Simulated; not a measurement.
# Cd2Au2S4Se2, PBEsol: a self-consistent calculation at fixed positions

Program: an electronic-structure code (development build), plane waves with its own PAW datasets. The cell is disordered. It was generated, and needn't be a real material.

## Input

Lengths are in Å, energies in eV and positions fractional. Keys for the starting density, mixing and convergence are left out.

```yaml
crystal:
  lattice:
    - [6.346807, -0.542598, 0.225532]
    - [-0.527075, 5.882353, 0.122415]
    - [-0.711806, 0.389311, 6.675509]
  atoms:
    - { symbol: Cd, position: [0.824421, 0.23869, 0.403325] }
    - { symbol: Cd, position: [0.630101, 0.705149, 0.396555] }
    - { symbol: Au, position: [0.152727, 0.507224, 0.093032] }
    - { symbol: Au, position: [0.567056, 0.696313, 0.864892] }
    - { symbol: S, position: [0.28613, 0.330677, 0.506042] }
    - { symbol: S, position: [0.383472, 0.118686, 0.193445] }
    - { symbol: S, position: [0.039409, 0.598319, 0.667899] }
    - { symbol: S, position: [0.249379, 0.997973, 0.802721] }
    - { symbol: Se, position: [0.715334, 0.241298, 0.842285] }
    - { symbol: Se, position: [0.954659, 0.93793, 0.09638] }
kpoints:
  mp_grid: { grid: [3, 3, 3], shift: [0.0, 0.5, 0.5] }
magnetization:
  spin_polarized: false
scf:
  occupations: { method: fermi_dirac }
  lower_state_search: "off"
hamiltonian:
  pseudopotentials: { kind: paw }
  xc: pbesol
basis:
  ecutwfc: 420
```

## Result

- Free energy: -56764.4929 eV per cell, -5676.4493 eV per atom (its zero depends on the PAW datasets)
- Energy extrapolated to zero smearing: -56764.3932 eV per cell
- Valence electrons: 134
- k-points at the start of the run: 14
- Spin: not polarised

Electrons near each atom are the smooth valence density's integral over a sphere (radii in Å: Cd 1.40, Au 1.40, S 1.32, Se 1.40). The spheres may overlap, only waves up to 11 Å⁻¹ are summed, and the values aren't ionic charges.

| Atom | Electrons |
|---|---|
| Cd 1 | 18.52 |
| Cd 2 | 18.49 |
| Au 3 | 17.54 |
| Au 4 | 17.56 |
| S 5 | 4.92 |
| S 6 | 4.92 |
| S 7 | 4.91 |
| S 8 | 4.89 |
| Se 9 | 14.58 |
| Se 10 | 14.63 |

Long-wave Fourier components of the smooth valence density, as its integral over the cell times exp(-iG·r), in electrons:

| h k l | d, Å | Re | Im |
|---|---|---|---|
| 0 0 1 | 6.686 | 12.0 | -9.45 |
| 1 0 0 | 6.266 | 0.82 | 26.1 |
| 0 1 0 | 5.801 | -9.71 | 2.37 |
| 1 0 -1 | 4.718 | 10.1 | 0.37 |
| 1 -1 0 | 4.664 | 1.49 | 27.0 |
| 0 1 1 | 4.557 | 2.23 | 7.65 |
| 1 0 1 | 4.439 | 5.37 | -31.2 |
| 0 1 -1 | 4.226 | 3.63 | 10.5 |
| 1 -1 -1 | 4.032 | -8.77 | 7.65 |
| 1 1 0 | 3.941 | 10.7 | -8.70 |
| 1 -1 1 | 3.647 | 9.79 | -9.19 |
| 1 1 1 | 3.415 | 11.6 | 23.8 |
| 1 1 -1 | 3.376 | -3.11 | 13.4 |
| 0 0 2 | 3.343 | 8.43 | 25.0 |

This state isn't known to be the ground state.
